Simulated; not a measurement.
# Si2Ba2Tl2, r2SCAN: a self-consistent calculation at fixed positions

Program: an electronic-structure code (development build), plane waves with its own PAW datasets. The cell is a known structure type with other elements put in, at an estimated volume. It was generated, and needn't be a real material.

## Input

Lengths are in Å, energies in eV and positions fractional. Keys for the starting density, mixing and convergence are left out.

```yaml
crystal:
  lattice:
    - [2.376932, 4.116964, 0.0]
    - [-2.376932, 4.116964, 0.0]
    - [0.0, 0.0, 9.957924]
  atoms:
    - { symbol: Si, position: [0.3333, 0.3334, 0.25] }
    - { symbol: Si, position: [0.6666, 0.6667, 0.75] }
    - { symbol: Ba, position: [0.0, 0.0, 0.0] }
    - { symbol: Ba, position: [0.0, 0.0, 0.5] }
    - { symbol: Tl, position: [0.3333, 0.3334, 0.75] }
    - { symbol: Tl, position: [0.6666, 0.6667, 0.25] }
kpoints:
  mp_grid: { grid: [5, 5, 2], shift: [0.0, 0.0, 0.0] }
magnetization:
  spin_polarized: false
scf:
  occupations: { method: fermi_dirac }
  lower_state_search: "off"
hamiltonian:
  pseudopotentials: { kind: paw }
  xc: r2scan
basis:
  ecutwfc: 500
```

## Result

- Free energy: -36126.1139 eV per cell, -6021.0190 eV per atom (its zero depends on the PAW datasets)
- Energy extrapolated to zero smearing: -36126.0634 eV per cell
- Valence electrons: 54
- k-points at the start of the run: 18
- Spin: not polarised

Electrons near each atom are the smooth valence density's integral over a sphere (radii in Å: Si 1.40, Ba 1.40, Tl 1.40). The spheres may overlap, only waves up to 11 Å⁻¹ are summed, and the values aren't ionic charges.

| Atom | Electrons |
|---|---|
| Si 1 | 3.06 |
| Si 2 | 3.06 |
| Ba 3 | 7.34 |
| Ba 4 | 7.34 |
| Tl 5 | 11.40 |
| Tl 6 | 11.40 |

Long-wave Fourier components of the smooth valence density, as its integral over the cell times exp(-iG·r), in electrons:

| h k l | d, Å | Re | Im |
|---|---|---|---|
| 0 0 2 | 4.979 | -12.5 | 0.00 |
| 0 1 0 | 4.117 | -0.64 | 0.00 |
| 1 0 0 | 4.117 | -0.64 | 0.00 |
| 1 1 0 | 4.117 | -0.63 | 0.00 |
| 0 1 1 | 3.805 | 11.7 | 0.00 |
| 0 1 -1 | 3.805 | -11.7 | 0.00 |
| 1 0 1 | 3.805 | 11.7 | 0.00 |
| 1 0 -1 | 3.805 | -11.7 | 0.00 |
| 1 1 1 | 3.805 | -11.7 | 0.00 |
| 1 1 -1 | 3.805 | 11.7 | 0.00 |
| 0 1 2 | 3.173 | 16.0 | 0.00 |
| 0 1 -2 | 3.173 | 16.0 | 0.00 |
| 1 0 2 | 3.173 | 16.0 | 0.00 |
| 1 0 -2 | 3.173 | 16.0 | 0.00 |

This state isn't known to be the ground state.
